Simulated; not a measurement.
# OH2, HSE06: a self-consistent calculation at fixed positions

Program: an electronic-structure code (development build), plane waves with its own PAW datasets. The system is an isolated atom, molecule or cluster in a periodic box.

## Input

Lengths are in Å, energies in eV and positions fractional. Keys for the starting density, mixing and convergence are left out.

```yaml
crystal:
  lattice:
    - [10.985402, 0.0, 0.0]
    - [0.0, 10.473714, 0.0]
    - [0.0, 0.0, 10.164124]
  atoms:
    - { symbol: O, position: [0.520451834, 0.459375451, 0.514197966] }
    - { symbol: H, position: [0.56202176, 0.540624549, 0.526632392] }
    - { symbol: H, position: [0.43797824, 0.471281528, 0.473367608] }
kpoints:
  mp_grid: { grid: [1, 1, 1], shift: [0, 0, 0] }
magnetization:
  spin_polarized: false
scf:
  occupations: { method: cold, width: 0.0482 }
hamiltonian:
  pseudopotentials: { kind: paw }
  xc: hse06
total_charge: -1
basis:
  ecutwfc: 420
```

## Result

- Free energy: -600.4720 eV per cell, -200.1573 eV per atom (its zero depends on the PAW datasets)
- Valence electrons: 9
- k-points at the start of the run: 1
- Spin: not polarised

Electrons near each atom are the smooth valence density's integral over a sphere (radii in Å: O 0.95, H 0.66). The spheres may overlap, only waves up to 11 Å⁻¹ are summed, and the values aren't ionic charges.

| Atom | Electrons |
|---|---|
| O 1 | 5.94 |
| H 2 | 1.03 |
| H 3 | 0.96 |

Long-wave Fourier components of the smooth valence density, as its integral over the cell times exp(-iG·r), in electrons:

| h k l | d, Å | Re | Im |
|---|---|---|---|
| 1 0 0 | 10.985 | -7.67 | 0.77 |
| 0 1 0 | 10.474 | -7.59 | -1.46 |
| 0 0 1 | 10.164 | -7.77 | 0.54 |
| 1 1 0 | 7.580 | 7.29 | 0.74 |
| 1 -1 0 | 7.580 | 7.08 | -2.24 |
| 1 0 1 | 7.461 | 7.20 | -1.33 |
| 1 0 -1 | 7.461 | 7.49 | -0.24 |
| 0 1 1 | 7.294 | 7.33 | 0.96 |
| 0 1 -1 | 7.294 | 7.14 | 2.01 |
| 1 1 1 | 6.077 | -6.97 | -0.20 |
| 1 1 -1 | 6.077 | -7.02 | -1.24 |
| 1 -1 1 | 6.077 | -6.55 | 2.68 |
| 1 -1 -1 | 6.077 | -7.00 | 1.68 |
| 2 0 0 | 5.493 | 6.62 | -1.50 |

This state isn't known to be the ground state.
